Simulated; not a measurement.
# Sr2MoCoO6, PBE +U: a self-consistent calculation at fixed positions

Program: an electronic-structure code (development build), plane waves with its own PAW datasets. The cell is a known structure type with other elements put in, at an estimated volume. It was generated, and needn't be a real material.

## Input

Lengths are in Å, energies in eV and positions fractional. Keys for the starting density, mixing and convergence are left out.

```yaml
crystal:
  lattice:
    - [0.00037014, 5.56245903, 0.0]
    - [5.56299907, 0.0, 0.0]
    - [2.77977021, 2.78059037, -3.95697618]
  atoms:
    - { symbol: Sr, position: [0.2477, 0.7505, 0.5028] }
    - { symbol: Sr, position: [0.7523, 0.2495, 0.4972] }
    - { symbol: Mo, position: [0.0, 0.0, 0.0], spin: 2.0 }
    - { symbol: Co, position: [0.5, 0.5, 0.0], spin: -3.0 }
    - { symbol: O, position: [0.25133, 0.23293, 0.51034] }
    - { symbol: O, position: [0.74867, 0.76707, 0.48966] }
    - { symbol: O, position: [0.20984, 0.26875, 0.009] }
    - { symbol: O, position: [0.79016, 0.73125, 0.991] }
    - { symbol: O, position: [0.27428, 0.78411, 0.98446] }
    - { symbol: O, position: [0.72572, 0.21589, 0.01554] }
kpoints:
  mp_grid: { grid: [4, 4, 5], shift: [0.0, 0.0, 0.5] }
magnetization:
  spin_polarized: true
scf:
  occupations: { method: fermi_dirac }
hamiltonian:
  pseudopotentials: { kind: paw }
  xc: pbe
  hubbard:
    projectors: all-electron-ortho-atomic
    sites:
      - { species: Co, l: d, u_eff: 1.58 }
      - { species: O, l: p, u_eff: 0.0 }
    v: [{ species: [Co, O], l: [d, p], v: 0.24, r_cut: 2.416 }]
basis:
  ecutwfc: 420
```

## Result

- Free energy: -20581.9069 eV per cell, -2058.1907 eV per atom (its zero depends on the PAW datasets)
- Energy extrapolated to zero smearing: -20581.8982 eV per cell
- Valence electrons: 87
- k-points at the start of the run: 42
- Spin: collinear
- Total spin moment of the cell: about -3.0 μB

Electrons near each atom are the smooth valence density's integral over a sphere (radii in Å: Sr 1.40, Mo 1.40, Co 1.39, O 0.95). The spheres may overlap, only waves up to 11 Å⁻¹ are summed, and the values aren't ionic charges. The spin moments are the program's own, from other spheres that don't overlap.

| Atom | Electrons | Spin moment, μB |
|---|---|---|
| Sr 1 | 8.04 | 0.00 |
| Sr 2 | 8.04 | 0.00 |
| Mo 3 | 13.66 | 0.01 |
| Co 4 | 16.89 | -2.51 |
| O 5 | 5.73 | -0.06 |
| O 6 | 5.73 | -0.06 |
| O 7 | 5.73 | -0.06 |
| O 8 | 5.73 | -0.06 |
| O 9 | 5.73 | -0.06 |
| O 10 | 5.73 | -0.06 |

Long-wave Fourier components of the smooth valence density, as the integral over the cell of the density times exp(-iG·r), in electrons:

| h k l | d, Å | Re | Im |
|---|---|---|---|
| 0 1 0 | 4.552 | -2.04 | 0.00 |
| 1 0 0 | 4.551 | -3.11 | 0.00 |
| 1 0 1 | 4.551 | -1.93 | 0.00 |
| 0 1 1 | 4.550 | -5.65 | 0.00 |
| 0 0 1 | 3.957 | 21.4 | 0.00 |
| 1 1 1 | 3.934 | 21.1 | 0.00 |
| 1 -1 0 | 3.933 | 20.7 | 0.00 |
| 1 1 0 | 2.790 | 18.3 | 0.00 |
| 1 -1 1 | 2.790 | 18.6 | 0.00 |
| 1 -1 -1 | 2.789 | 18.0 | 0.00 |
| 1 1 2 | 2.789 | 18.7 | 0.00 |
| 0 2 1 | 2.781 | 19.5 | 0.00 |
| 2 0 1 | 2.781 | 19.7 | 0.00 |
| 0 1 -1 | 2.384 | -4.55 | 0.00 |

This state isn't known to be the ground state.
